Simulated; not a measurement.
# VBa2O4, r2SCAN: a self-consistent calculation at fixed positions

Program: an electronic-structure code (development build), plane waves with its own PAW datasets. The cell is a known structure type with other elements put in, at an estimated volume. It was generated, and needn't be a real material.

## Input

Lengths are in Å, energies in eV and positions fractional. Keys for the starting density, mixing and convergence are left out.

```yaml
crystal:
  lattice:
    - [0.0, 4.0231771, 0.0]
    - [4.0231771, 0.0, 0.0]
    - [2.01158855, 2.01158855, -6.46338468]
  atoms:
    - { symbol: V, position: [0.0, 0.0, 0.0] }
    - { symbol: Ba, position: [0.355, 0.355, 0.29] }
    - { symbol: Ba, position: [0.645, 0.645, 0.71] }
    - { symbol: O, position: [0.0, 0.5, 0.0] }
    - { symbol: O, position: [0.5, 0.0, 0.0] }
    - { symbol: O, position: [0.155, 0.155, 0.69] }
    - { symbol: O, position: [0.845, 0.845, 0.31] }
kpoints:
  mp_grid: { grid: [5, 5, 3], shift: [0.0, 0.0, 0.0] }
magnetization:
  spin_polarized: true
scf:
  occupations: { method: fermi_dirac }
hamiltonian:
  pseudopotentials: { kind: paw }
  xc: r2scan
basis:
  ecutwfc: 500
```

## Result

- Free energy: -17130.3918 eV per cell, -2447.1988 eV per atom (its zero depends on the PAW datasets)
- Energy extrapolated to zero smearing: -17130.3440 eV per cell
- Valence electrons: 57
- k-points at the start of the run: 24
- Spin: collinear
- Total spin moment of the cell: about 1.0 μB

Electrons near each atom are the smooth valence density's integral over a sphere (radii in Å: V 1.40, Ba 1.40, O 0.95). The spheres may overlap, only waves up to 11 Å⁻¹ are summed, and the values aren't ionic charges. The spin moments are the program's own, from other spheres that don't overlap.

| Atom | Electrons | Spin moment, μB |
|---|---|---|
| V 1 | 12.74 | 0.88 |
| Ba 2 | 7.44 | 0.00 |
| Ba 3 | 7.44 | 0.00 |
| O 4 | 5.73 | -0.03 |
| O 5 | 5.73 | -0.03 |
| O 6 | 5.67 | -0.03 |
| O 7 | 5.67 | -0.03 |

Long-wave Fourier components of the smooth valence density, as the integral over the cell of the density times exp(-iG·r), in electrons:

| h k l | d, Å | Re | Im |
|---|---|---|---|
| 0 0 1 | 6.463 | 14.9 | 0.00 |
| 0 1 0 | 3.841 | 9.12 | 0.00 |
| 0 1 1 | 3.841 | 9.12 | 0.00 |
| 1 0 0 | 3.841 | 9.12 | 0.00 |
| 1 0 1 | 3.841 | 9.12 | 0.00 |
| 0 0 2 | 3.232 | 4.11 | 0.00 |
| 0 1 2 | 2.941 | 5.29 | 0.00 |
| 0 1 -1 | 2.941 | 5.29 | 0.00 |
| 1 0 2 | 2.941 | 5.29 | 0.00 |
| 1 0 -1 | 2.941 | 5.29 | 0.00 |
| 1 1 1 | 2.845 | 14.2 | 0.00 |
| 1 -1 0 | 2.845 | 14.2 | 0.00 |
| 1 1 0 | 2.604 | -5.24 | 0.00 |
| 1 1 2 | 2.604 | -5.24 | 0.00 |

This state isn't known to be the ground state.
